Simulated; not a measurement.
# Gd2Ga4, PBE +U: a self-consistent calculation at fixed positions

Program: an electronic-structure code (development build), plane waves with its own PAW datasets. The cell matches entry 1522685 of the Crystallography Open Database, at 1.011 times its volume per atom.

## Input

Lengths are in Å, energies in eV and positions fractional. Keys for the starting density, mixing and convergence are left out.

```yaml
crystal:
  lattice:
    - [2.11896228, 3.67015507, 0.0]
    - [-2.11896228, 3.67015507, 4.15162063]
    - [4.23792457, 0.0, 4.15162063]
  atoms:
    - { symbol: Gd, position: [0.0, 0.0, 0.0] }
    - { symbol: Gd, position: [0.5, 0.5, 0.5] }
    - { symbol: Ga, position: [0.25, 0.4167, 0.0833] }
    - { symbol: Ga, position: [0.75, 0.9167, 0.5833] }
    - { symbol: Ga, position: [0.24995, 0.08335, 0.41665] }
    - { symbol: Ga, position: [0.74995, 0.58335, 0.91665] }
kpoints:
  mp_grid: { grid: [5, 4, 4], shift: [0.0, 0.5, 0.5] }
magnetization:
  spin_polarized: true
scf:
  occupations: { method: fermi_dirac }
hamiltonian:
  pseudopotentials: { kind: paw }
  xc: pbe
  hubbard:
    projectors: all-electron-ortho-atomic
    sites: [{ species: Gd, l: f, u_eff: 4.56 }]
basis:
  ecutwfc: 420
```

## Result

- Free energy: -33800.2321 eV per cell, -5633.3720 eV per atom (its zero depends on the PAW datasets)
- Energy extrapolated to zero smearing: -33800.1950 eV per cell
- Valence electrons: 88
- k-points at the start of the run: 40 (the crystal's symmetry wasn't imposed)
- Spin: collinear
- Total spin moment of the cell: about 0.0 μB

Electrons near each atom are the smooth valence density's integral over a sphere (radii in Å: Gd 1.40, Ga 1.40). The spheres may overlap, only waves up to 11 Å⁻¹ are summed, and the values aren't ionic charges. The spin moments are the program's own, from other spheres that don't overlap.

| Atom | Electrons | Spin moment, μB |
|---|---|---|
| Gd 1 | 15.63 | -7.14 |
| Gd 2 | 15.63 | 7.14 |
| Ga 3 | 12.30 | 0.00 |
| Ga 4 | 12.30 | 0.00 |
| Ga 5 | 12.30 | 0.00 |
| Ga 6 | 12.30 | 0.00 |

Long-wave Fourier components of the smooth valence density, as its integral over the cell times exp(-iG·r), in electrons:

| h k l | d, Å | Re | Im |
|---|---|---|---|
| 0 1 1 | 4.152 | -16.1 | 0.00 |
| 1 1 0 | 3.670 | 3.93 | 0.00 |
| 0 1 -1 | 3.670 | 3.92 | 0.01 |
| 1 0 1 | 3.670 | 3.92 | -0.01 |
| 1 0 -1 | 2.750 | 36.3 | 0.00 |
| 1 2 1 | 2.750 | 36.3 | 0.00 |
| 0 0 2 | 2.750 | 36.3 | 0.01 |
| 1 1 2 | 2.750 | 36.3 | 0.01 |
| 0 2 0 | 2.750 | 36.3 | -0.01 |
| 1 -1 0 | 2.750 | 36.3 | 0.01 |
| 1 2 -1 | 2.119 | 42.9 | -0.01 |
| 2 1 1 | 2.119 | 42.9 | 0.01 |
| 1 -1 2 | 2.119 | 42.9 | 0.02 |
| 0 2 2 | 2.076 | 42.1 | 0.00 |

This state isn't known to be the ground state.
